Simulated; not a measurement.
# Li2CuO2, a composed functional: a self-consistent calculation at fixed positions

Program: an electronic-structure code (development build), plane waves with its own PAW datasets. The cell is strained, with displaced atoms. It was generated, and needn't be a real material.

## Input

Lengths are in Å, energies in eV and positions fractional. Keys for the starting density, mixing and convergence are left out.

```yaml
crystal:
  lattice:
    - [-0.014432, 2.858957, -0.027737]
    - [3.616331, -0.018439, -0.024147]
    - [1.83193, 1.465727, -4.603946]
  atoms:
    - { symbol: Li, position: [0.295492, 0.813036, 0.430467] }
    - { symbol: Li, position: [0.674198, 0.252816, 0.564351] }
    - { symbol: Cu, position: [0.002879, 0.50436, 0.011645], spin: 1.0 }
    - { symbol: O, position: [0.361538, 0.336438, 0.279604] }
    - { symbol: O, position: [0.655974, 0.637359, 0.712359] }
kpoints:
  mp_grid: { grid: [7, 5, 4], shift: [0, 0, 0] }
magnetization:
  spin_polarized: true
scf:
  occupations: { method: fermi_dirac, width: 0.1198 }
hamiltonian:
  pseudopotentials: { kind: paw }
  xc: { exchange: pbesol, correlation: pbesol, exx: { coeff: 0.378 } }
basis:
  ecutwfc: 420
```

## Result

- Free energy: -8140.8106 eV per cell, -1628.1621 eV per atom (its zero depends on the PAW datasets)
- Energy extrapolated to zero smearing: -8140.8106 eV per cell
- Valence electrons: 37
- k-points at the start of the run: 71
- Spin: collinear
- Total spin moment of the cell: about 1.0 μB

Electrons near each atom are the smooth valence density's integral over a sphere (radii in Å: Li 1.40, Cu 1.40, O 0.95). The spheres may overlap, only waves up to 11 Å⁻¹ are summed, and the values aren't ionic charges. The spin moments are the program's own, from other spheres that don't overlap.

| Atom | Electrons | Spin moment, μB |
|---|---|---|
| Li 1 | 4.27 | 0.00 |
| Li 2 | 4.15 | 0.00 |
| Cu 3 | 19.17 | 0.76 |
| O 4 | 5.82 | 0.13 |
| O 5 | 5.77 | 0.13 |

Long-wave Fourier components of the smooth valence density, as its integral over the cell times exp(-iG·r), in electrons:

| h k l | d, Å | Re | Im |
|---|---|---|---|
| 0 0 1 | 4.577 | 9.95 | -1.32 |
| 0 1 1 | 3.379 | -20.7 | 0.62 |
| 0 1 0 | 3.348 | -20.1 | -0.22 |
| 1 0 1 | 2.744 | 7.99 | -1.10 |
| 1 0 0 | 2.713 | 7.29 | -0.09 |
| 0 1 2 | 2.348 | -8.06 | 3.43 |
| 0 1 -1 | 2.317 | -7.70 | 0.23 |
| 0 0 2 | 2.288 | 8.05 | -2.10 |
| 1 -1 0 | 2.254 | -8.43 | -2.05 |
| 1 1 1 | 2.231 | -8.46 | 2.15 |
| 1 0 2 | 2.107 | 18.9 | -1.80 |
| 1 0 -1 | 2.066 | 19.7 | 0.35 |
| 1 -1 1 | 2.028 | -10.1 | 1.82 |
| 1 1 2 | 2.025 | -9.17 | 1.89 |

This state isn't known to be the ground state.
